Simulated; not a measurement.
# ZrIn3, r2SCAN: a self-consistent calculation at fixed positions

Program: an electronic-structure code (development build), plane waves with its own PAW datasets. The cell is a known structure type with other elements put in, at an estimated volume. It was generated, and needn't be a real material.

## Input

Lengths are in Å, energies in eV and positions fractional. Keys for the starting density, mixing and convergence are left out.

```yaml
crystal:
  lattice:
    - [4.774389, 0.0, 0.0]
    - [0.0, 4.774389, 0.0]
    - [0.0, 0.0, 4.774389]
  atoms:
    - { symbol: Zr, position: [0.0, 0.0, 0.0] }
    - { symbol: In, position: [0.0, 0.5, 0.5] }
    - { symbol: In, position: [0.5, 0.0, 0.5] }
    - { symbol: In, position: [0.5, 0.5, 0.0] }
kpoints:
  mp_grid: { grid: [4, 4, 4], shift: [0.0, 0.0, 0.0] }
magnetization:
  spin_polarized: false
scf:
  occupations: { method: fermi_dirac }
  lower_state_search: "off"
hamiltonian:
  pseudopotentials: { kind: paw }
  xc: r2scan
basis:
  ecutwfc: 500
```

## Result

- Free energy: -21031.0218 eV per cell, -5257.7554 eV per atom (its zero depends on the PAW datasets)
- Energy extrapolated to zero smearing: -21031.0009 eV per cell
- Valence electrons: 51
- k-points at the start of the run: 10
- Spin: not polarised

Electrons near each atom are the smooth valence density's integral over a sphere (radii in Å: Zr 1.40, In 1.40). The spheres may overlap, only waves up to 11 Å⁻¹ are summed, and the values aren't ionic charges.

| Atom | Electrons |
|---|---|
| Zr 1 | 9.72 |
| In 2 | 11.37 |
| In 3 | 11.37 |
| In 4 | 11.37 |

Long-wave Fourier components of the smooth valence density, as the integral over the cell of the density times exp(-iG·r), in electrons:

| h k l | d, Å | Re | Im |
|---|---|---|---|
| 0 0 1 | 4.774 | -1.52 | 0.00 |
| 0 1 0 | 4.774 | -1.52 | 0.00 |
| 1 0 0 | 4.774 | -1.52 | 0.00 |
| 0 1 1 | 3.376 | -1.79 | 0.00 |
| 0 1 -1 | 3.376 | -1.79 | 0.00 |
| 1 0 1 | 3.376 | -1.79 | 0.00 |
| 1 0 -1 | 3.376 | -1.79 | 0.00 |
| 1 1 0 | 3.376 | -1.79 | 0.00 |
| 1 -1 0 | 3.376 | -1.79 | 0.00 |
| 1 1 1 | 2.756 | 26.1 | 0.00 |
| 1 1 -1 | 2.756 | 26.1 | 0.00 |
| 1 -1 1 | 2.756 | 26.1 | 0.00 |
| 1 -1 -1 | 2.756 | 26.1 | 0.00 |
| 0 0 2 | 2.387 | 22.1 | 0.00 |

This state isn't known to be the ground state.
